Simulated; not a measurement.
# Hg6Sc2, r2SCAN: a self-consistent calculation at fixed positions

Program: an electronic-structure code (development build), plane waves with its own PAW datasets. The cell is strained, with displaced atoms. It was generated, and needn't be a real material.

## Input

Lengths are in Å, energies in eV and positions fractional. Keys for the starting density, mixing and convergence are left out.

```yaml
crystal:
  lattice:
    - [6.283308, -0.073015, 0.06073]
    - [-3.204887, 5.514203, -0.134865]
    - [0.045407, -0.09022, 4.612239]
  atoms:
    - { symbol: Hg, position: [0.836352, 0.68087, 0.281633] }
    - { symbol: Hg, position: [0.153469, 0.814776, 0.668363] }
    - { symbol: Hg, position: [0.296331, 0.099194, 0.281978] }
    - { symbol: Hg, position: [0.149995, 0.322863, 0.73298] }
    - { symbol: Hg, position: [0.818483, 0.175766, 0.232762] }
    - { symbol: Hg, position: [0.619542, 0.774673, 0.778265] }
    - { symbol: Sc, position: [0.369025, 0.729446, 0.289659] }
    - { symbol: Sc, position: [0.64339, 0.312406, 0.690339] }
kpoints:
  mp_grid: { grid: [4, 4, 4], shift: [0.5, 0.0, 0.0] }
magnetization:
  spin_polarized: false
scf:
  occupations: { method: fermi_dirac }
  lower_state_search: "off"
hamiltonian:
  pseudopotentials: { kind: paw }
  xc: r2scan
basis:
  ecutwfc: 500
```

## Result

- Free energy: -87246.5187 eV per cell, -10905.8148 eV per atom (its zero depends on the PAW datasets)
- Energy extrapolated to zero smearing: -87246.4649 eV per cell
- Valence electrons: 142
- k-points at the start of the run: 32
- Spin: not polarised

Electrons near each atom are the smooth valence density's integral over a sphere (radii in Å: Hg 1.40, Sc 1.40). The spheres may overlap, only waves up to 11 Å⁻¹ are summed, and the values aren't ionic charges.

| Atom | Electrons |
|---|---|
| Hg 1 | 18.89 |
| Hg 2 | 19.09 |
| Hg 3 | 18.99 |
| Hg 4 | 18.71 |
| Hg 5 | 18.78 |
| Hg 6 | 18.82 |
| Sc 7 | 9.83 |
| Sc 8 | 9.56 |

Long-wave Fourier components of the smooth valence density, as its integral over the cell times exp(-iG·r), in electrons:

| h k l | d, Å | Re | Im |
|---|---|---|---|
| 1 -1 0 | 5.502 | 2.87 | -3.09 |
| 0 1 0 | 5.473 | 11.7 | 8.13 |
| 1 0 0 | 5.396 | 6.63 | -1.91 |
| 0 0 1 | 4.609 | -16.6 | -2.04 |
| 1 -1 1 | 3.597 | -12.7 | 19.5 |
| 0 1 -1 | 3.594 | 6.64 | 8.56 |
| 1 0 -1 | 3.509 | -16.8 | 12.8 |
| 1 0 1 | 3.500 | 9.31 | 6.20 |
| 1 -1 -1 | 3.473 | 19.2 | 8.02 |
| 0 1 1 | 3.461 | -8.29 | -16.5 |
| 1 -2 0 | 3.187 | -17.3 | -12.8 |
| 2 -1 0 | 3.141 | -12.5 | -3.95 |
| 1 1 0 | 3.125 | -8.99 | -15.7 |
| 2 -2 0 | 2.751 | -35.9 | 0.78 |

This state isn't known to be the ground state.
